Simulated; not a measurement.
# Er2, PBE: a self-consistent calculation at fixed positions

Program: an electronic-structure code (development build), plane waves with its own PAW datasets. The cell is a known structure type with other elements put in, then strained and with its atoms displaced. It was generated, and needn't be a real material.

## Input

Lengths are in Å, energies in eV and positions fractional. Keys for the starting density, mixing and convergence are left out.

```yaml
crystal:
  lattice:
    - [1.786278, 3.020414, 0.078175]
    - [-1.786065, 3.020291, -0.002538]
    - [0.126922, 0.06867, 5.799842]
  atoms:
    - { symbol: Er, position: [0.243711, 0.335893, 0.275198] }
    - { symbol: Er, position: [0.64099, 0.705881, 0.748272] }
kpoints:
  mp_grid: { grid: [6, 6, 3], shift: [0.5, 0.5, 0.5] }
magnetization:
  spin_polarized: false
scf:
  occupations: { method: fermi_dirac }
  lower_state_search: "off"
hamiltonian:
  pseudopotentials: { kind: paw }
  xc: pbe
basis:
  ecutwfc: 420
```

## Result

- Free energy: -24172.2464 eV per cell, -12086.1232 eV per atom (its zero depends on the PAW datasets)
- Energy extrapolated to zero smearing: -24171.7116 eV per cell
- Valence electrons: 44
- k-points at the start of the run: 54
- Spin: not polarised

Electrons near each atom are the smooth valence density's integral over a sphere (radii in Å: Er 1.40). The spheres may overlap, only waves up to 11 Å⁻¹ are summed, and the values aren't ionic charges.

| Atom | Electrons |
|---|---|
| Er 1 | 20.03 |
| Er 2 | 20.03 |

Long-wave Fourier components of the smooth valence density, as its integral over the cell times exp(-iG·r), in electrons:

| h k l | d, Å | Re | Im |
|---|---|---|---|
| 0 0 1 | 5.794 | -3.27 | 0.24 |
| 0 1 0 | 3.074 | -11.6 | 1.53 |
| 1 0 0 | 3.072 | -8.70 | -3.30 |
| 1 1 0 | 3.020 | -21.1 | -4.96 |
| 0 0 2 | 2.897 | -27.7 | 4.11 |
| 1 0 1 | 2.773 | -24.3 | -7.21 |
| 0 1 -1 | 2.745 | 25.9 | -1.49 |
| 1 1 1 | 2.705 | 19.5 | 3.09 |
| 0 1 1 | 2.687 | -23.3 | 4.84 |
| 1 0 -1 | 2.659 | 23.6 | 11.0 |
| 1 1 -1 | 2.651 | -15.4 | -4.84 |
| 1 0 2 | 2.163 | 10.4 | 2.27 |
| 0 1 -2 | 2.136 | 5.30 | 0.09 |
| 1 1 2 | 2.116 | 13.7 | 1.15 |

This state isn't known to be the ground state.
